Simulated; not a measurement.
# F6I2Sn4, revPBE: a self-consistent calculation at fixed positions

Program: an electronic-structure code (development build), plane waves with its own PAW datasets. The cell is strained, with displaced atoms. It was generated, and needn't be a real material.

## Input

Lengths are in Å, energies in eV and positions fractional. Keys for the starting density, mixing and convergence are left out.

```yaml
crystal:
  lattice:
    - [-0.042105, 4.343449, 0.100112]
    - [6.824007, -2.236756, -0.173194]
    - [0.170361, -0.213921, -9.103496]
  atoms:
    - { symbol: F, position: [0.201662, 0.42963, 0.462102] }
    - { symbol: F, position: [0.773949, 0.562823, 0.965674] }
    - { symbol: F, position: [0.224109, 0.410358, 0.050336] }
    - { symbol: F, position: [0.824198, 0.583533, 0.540693] }
    - { symbol: I, position: [0.999823, 0.022557, 0.768099] }
    - { symbol: I, position: [0.057079, 0.974606, 0.252935] }
    - { symbol: F, position: [0.289364, 0.581653, 0.727885] }
    - { symbol: F, position: [0.714549, 0.438657, 0.252785] }
    - { symbol: Sn, position: [0.353664, 0.722451, 0.559603] }
    - { symbol: Sn, position: [0.615207, 0.263745, 0.04762] }
    - { symbol: Sn, position: [0.376151, 0.719678, 0.94143] }
    - { symbol: Sn, position: [0.644185, 0.29691, 0.447985] }
kpoints:
  mp_grid: { grid: [5, 3, 2], shift: [0.5, 0.0, 0.5] }
magnetization:
  spin_polarized: false
scf:
  occupations: { method: methfessel_paxton, width: 0.0656 }
  lower_state_search: "off"
hamiltonian:
  pseudopotentials: { kind: paw }
  xc: revpbe
basis:
  ecutwfc: 420
```

## Result

- Free energy: -44022.5221 eV per cell, -3668.5435 eV per atom (its zero depends on the PAW datasets)
- Energy extrapolated to zero smearing: -44022.5221 eV per cell
- Valence electrons: 132
- k-points at the start of the run: 15
- Spin: not polarised

Electrons near each atom are the smooth valence density's integral over a sphere (radii in Å: F 0.96, I 1.40, Sn 1.40). The spheres may overlap, only waves up to 11 Å⁻¹ are summed, and the values aren't ionic charges.

| Atom | Electrons |
|---|---|
| F 1 | 6.73 |
| F 2 | 6.72 |
| F 3 | 6.71 |
| F 4 | 6.74 |
| I 5 | 15.11 |
| I 6 | 15.11 |
| F 7 | 6.87 |
| F 8 | 6.74 |
| Sn 9 | 12.62 |
| Sn 10 | 12.03 |
| Sn 11 | 11.97 |
| Sn 12 | 12.19 |

Long-wave Fourier components of the smooth valence density, as the integral over the cell of the density times exp(-iG·r), in electrons:

| h k l | d, Å | Re | Im |
|---|---|---|---|
| 0 0 1 | 9.092 | 0.47 | 0.61 |
| 0 1 0 | 6.799 | -14.5 | 0.67 |
| 0 1 1 | 5.542 | -15.1 | -1.88 |
| 0 1 -1 | 5.353 | 23.4 | -3.20 |
| 0 0 2 | 4.546 | 16.0 | 1.03 |
| 1 -1 0 | 4.156 | 1.88 | -5.55 |
| 1 0 0 | 4.113 | 1.25 | -5.21 |
| 1 -1 -1 | 3.861 | 28.6 | 0.71 |
| 0 1 2 | 3.844 | -35.7 | 1.56 |
| 1 0 -1 | 3.794 | -14.1 | 0.94 |
| 0 1 -2 | 3.717 | -37.5 | -6.04 |
| 1 -1 1 | 3.703 | -18.5 | -0.47 |
| 1 0 1 | 3.702 | 7.52 | 1.21 |
| 0 2 0 | 3.399 | 8.93 | 0.22 |

This state isn't known to be the ground state.
